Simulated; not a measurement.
# Cd2O4TeCl, r2SCAN: a self-consistent calculation at fixed positions

Program: an electronic-structure code (development build), plane waves with its own PAW datasets. The system is an isolated atom, molecule or cluster in a periodic box.

## Input

Lengths are in Å, energies in eV and positions fractional. Keys for the starting density, mixing and convergence are left out.

```yaml
crystal:
  lattice:
    - [17.136338, 0.0, 0.0]
    - [0.0, 14.192711, 0.0]
    - [0.0, 0.0, 15.554115]
  atoms:
    - { symbol: Cd, position: [0.553919739, 0.481441376, 0.55807142] }
    - { symbol: O, position: [0.440013001, 0.483603705, 0.619301027] }
    - { symbol: Te, position: [0.351784565, 0.456058078, 0.552587479] }
    - { symbol: O, position: [0.396141232, 0.452317906, 0.445244787] }
    - { symbol: O, position: [0.324103457, 0.58394301, 0.53605495] }
    - { symbol: Cl, position: [0.636000947, 0.608676154, 0.642927526] }
    - { symbol: Cd, position: [0.479989793, 0.391323846, 0.357072474] }
    - { symbol: O, position: [0.675896543, 0.427593548, 0.536036703] }
kpoints:
  mp_grid: { grid: [1, 1, 1], shift: [0.0, 0.0, 0.0] }
magnetization:
  spin_polarized: true
scf:
  occupations: { method: gaussian, width: 0.1525 }
hamiltonian:
  pseudopotentials: { kind: paw }
  xc: r2scan
basis:
  ecutwfc: 500
```

## Result

- Free energy: -26878.3411 eV per cell, -3359.7926 eV per atom (its zero depends on the PAW datasets)
- Energy extrapolated to zero smearing: -26878.2996 eV per cell
- Valence electrons: 87
- k-points at the start of the run: 1
- Spin: collinear
- Total spin moment of the cell: about 3.0 μB

Electrons near each atom are the smooth valence density's integral over a sphere (radii in Å: Cd 1.40, O 0.95, Te 1.40, Cl 1.28). The spheres may overlap, only waves up to 11 Å⁻¹ are summed, and the values aren't ionic charges. The spin moments are the program's own, from other spheres that don't overlap.

| Atom | Electrons | Spin moment, μB |
|---|---|---|
| Cd 1 | 18.53 | 0.01 |
| O 2 | 5.68 | 0.04 |
| Te 3 | 14.81 | 0.00 |
| O 4 | 5.73 | 0.12 |
| O 5 | 5.53 | 0.42 |
| Cl 6 | 6.07 | 0.24 |
| Cd 7 | 18.52 | 0.09 |
| O 8 | 5.21 | 1.25 |

Long-wave Fourier components of the smooth valence density, as its integral over the cell times exp(-iG·r), in electrons:

| h k l | d, Å | Re | Im |
|---|---|---|---|
| 1 0 0 | 17.136 | -67.3 | -8.96 |
| 0 0 1 | 15.554 | -71.1 | 7.12 |
| 0 1 0 | 14.193 | -76.8 | -16.0 |
| 1 0 1 | 11.517 | 49.7 | 7.33 |
| 1 0 -1 | 11.517 | 57.8 | 10.4 |
| 1 1 0 | 10.931 | 56.0 | 23.9 |
| 1 -1 0 | 10.931 | 62.8 | -6.67 |
| 0 1 1 | 10.484 | 52.7 | 3.74 |
| 0 1 -1 | 10.484 | 74.6 | 20.8 |
| 1 1 1 | 8.943 | -34.0 | -16.6 |
| 1 1 -1 | 8.943 | -59.5 | -22.4 |
| 1 -1 1 | 8.943 | -56.8 | 7.39 |
| 1 -1 -1 | 8.943 | -42.4 | -1.52 |
| 2 0 0 | 8.568 | 26.2 | 10.2 |

This state isn't known to be the ground state.
